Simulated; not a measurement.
# K2Te, r2SCAN: a self-consistent calculation at fixed positions

Program: an electronic-structure code (development build), plane waves with its own PAW datasets. The cell matches entry 1011377 of the Crystallography Open Database, at 1.032 times its volume per atom.

## Input

Lengths are in Å, energies in eV and positions fractional. Keys for the starting density, mixing and convergence are left out.

```yaml
crystal:
  lattice:
    - [0.0, 4.118756, 4.118756]
    - [4.118756, 0.0, 4.118756]
    - [4.118756, 4.118756, 0.0]
  atoms:
    - { symbol: K, position: [0.25, 0.25, 0.25] }
    - { symbol: K, position: [0.75, 0.75, 0.75] }
    - { symbol: Te, position: [0.0, 0.0, 0.0] }
kpoints:
  mp_grid: { grid: [4, 4, 4], shift: [0.0, 0.0, 0.0] }
magnetization:
  spin_polarized: false
scf:
  occupations: { method: methfessel_paxton, width: 0.0412 }
  lower_state_search: "off"
hamiltonian:
  pseudopotentials: { kind: paw }
  xc: r2scan
basis:
  ecutwfc: 500
```

## Result

- Free energy: -10083.4583 eV per cell, -3361.1528 eV per atom (its zero depends on the PAW datasets)
- Energy extrapolated to zero smearing: -10083.4583 eV per cell
- Valence electrons: 34
- k-points at the start of the run: 8
- Spin: not polarised

Electrons near each atom are the smooth valence density's integral over a sphere (radii in Å: K 1.40, Te 1.40). The spheres may overlap, only waves up to 11 Å⁻¹ are summed, and the values aren't ionic charges.

| Atom | Electrons |
|---|---|
| K 1 | 7.82 |
| K 2 | 7.82 |
| Te 3 | 14.16 |

Long-wave Fourier components of the smooth valence density, as its integral over the cell times exp(-iG·r), in electrons:

| h k l | d, Å | Re | Im |
|---|---|---|---|
| 0 0 1 | 4.756 | 12.9 | 0.00 |
| 0 1 0 | 4.756 | 12.9 | 0.00 |
| 1 0 0 | 4.756 | 12.9 | 0.00 |
| 1 1 1 | 4.756 | 12.9 | 0.00 |
| 0 1 1 | 4.119 | -0.69 | 0.00 |
| 1 0 1 | 4.119 | -0.69 | 0.00 |
| 1 1 0 | 4.119 | -0.69 | 0.00 |
| 0 1 -1 | 2.912 | 18.9 | 0.00 |
| 1 0 -1 | 2.912 | 18.9 | 0.00 |
| 1 1 2 | 2.912 | 18.9 | 0.00 |
| 1 2 1 | 2.912 | 18.9 | 0.00 |
| 1 -1 0 | 2.912 | 18.9 | 0.00 |
| 2 1 1 | 2.912 | 18.9 | 0.00 |
| 0 1 2 | 2.484 | 7.65 | 0.00 |

This state isn't known to be the ground state.
